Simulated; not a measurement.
# O6Sr2CdTl, r2SCAN: a self-consistent calculation at fixed positions

Program: an electronic-structure code (development build), plane waves with its own PAW datasets. The cell is a known structure type with other elements put in, then strained and with its atoms displaced. It was generated, and needn't be a real material.

## Input

Lengths are in Å, energies in eV and positions fractional. Keys for the starting density, mixing and convergence are left out.

```yaml
crystal:
  lattice:
    - [-0.014505, 3.887376, 3.998419]
    - [4.290248, -0.102152, 4.086066]
    - [4.459256, 4.144031, -0.27116]
  atoms:
    - { symbol: O, position: [0.756528, 0.243511, 0.260179] }
    - { symbol: O, position: [0.240021, 0.728583, 0.26035] }
    - { symbol: O, position: [0.243266, 0.734751, 0.753758] }
    - { symbol: O, position: [0.769427, 0.231118, 0.74949] }
    - { symbol: O, position: [0.260073, 0.240014, 0.756801] }
    - { symbol: O, position: [0.77144, 0.747737, 0.265599] }
    - { symbol: Sr, position: [0.254851, 0.259001, 0.227849] }
    - { symbol: Sr, position: [0.750456, 0.76459, 0.711621] }
    - { symbol: Cd, position: [0.500847, 0.500406, 0.508381] }
    - { symbol: Tl, position: [0.990389, 0.992667, 0.998257] }
kpoints:
  mp_grid: { grid: [4, 4, 4], shift: [0.0, 0.0, 0.0] }
magnetization:
  spin_polarized: false
scf:
  occupations: { method: fermi_dirac }
  lower_state_search: "off"
hamiltonian:
  pseudopotentials: { kind: paw }
  xc: r2scan
basis:
  ecutwfc: 500
```

## Result

- Free energy: -30246.0673 eV per cell, -3024.6067 eV per atom (its zero depends on the PAW datasets)
- Energy extrapolated to zero smearing: -30245.9998 eV per cell
- Valence electrons: 89
- k-points at the start of the run: 36
- Spin: not polarised

Electrons near each atom are the smooth valence density's integral over a sphere (radii in Å: O 0.95, Sr 1.40, Cd 1.40, Tl 1.40). The spheres may overlap, only waves up to 11 Å⁻¹ are summed, and the values aren't ionic charges.

| Atom | Electrons |
|---|---|
| O 1 | 5.56 |
| O 2 | 5.61 |
| O 3 | 5.60 |
| O 4 | 5.70 |
| O 5 | 5.58 |
| O 6 | 5.66 |
| Sr 7 | 7.92 |
| Sr 8 | 7.94 |
| Cd 9 | 19.11 |
| Tl 10 | 11.86 |

Long-wave Fourier components of the smooth valence density, as its integral over the cell times exp(-iG·r), in electrons:

| h k l | d, Å | Re | Im |
|---|---|---|---|
| 0 0 1 | 5.125 | -8.63 | 0.91 |
| 0 1 0 | 4.867 | -6.89 | 0.44 |
| 1 0 0 | 4.710 | -5.32 | 0.59 |
| 1 1 1 | 4.694 | -5.69 | 2.05 |
| 0 1 1 | 4.377 | 22.9 | -1.46 |
| 1 1 0 | 4.163 | 22.6 | 4.35 |
| 1 0 1 | 4.054 | 22.5 | -4.01 |
| 1 0 -1 | 3.079 | 20.5 | -1.15 |
| 0 1 -1 | 3.038 | 20.4 | -2.98 |
| 1 1 2 | 3.026 | 19.7 | 0.07 |
| 1 2 1 | 2.957 | 19.9 | 2.15 |
| 1 -1 0 | 2.925 | 19.8 | 1.37 |
| 2 1 1 | 2.787 | 18.9 | 2.83 |
| 0 1 2 | 2.688 | -6.21 | 1.97 |

This state isn't known to be the ground state.
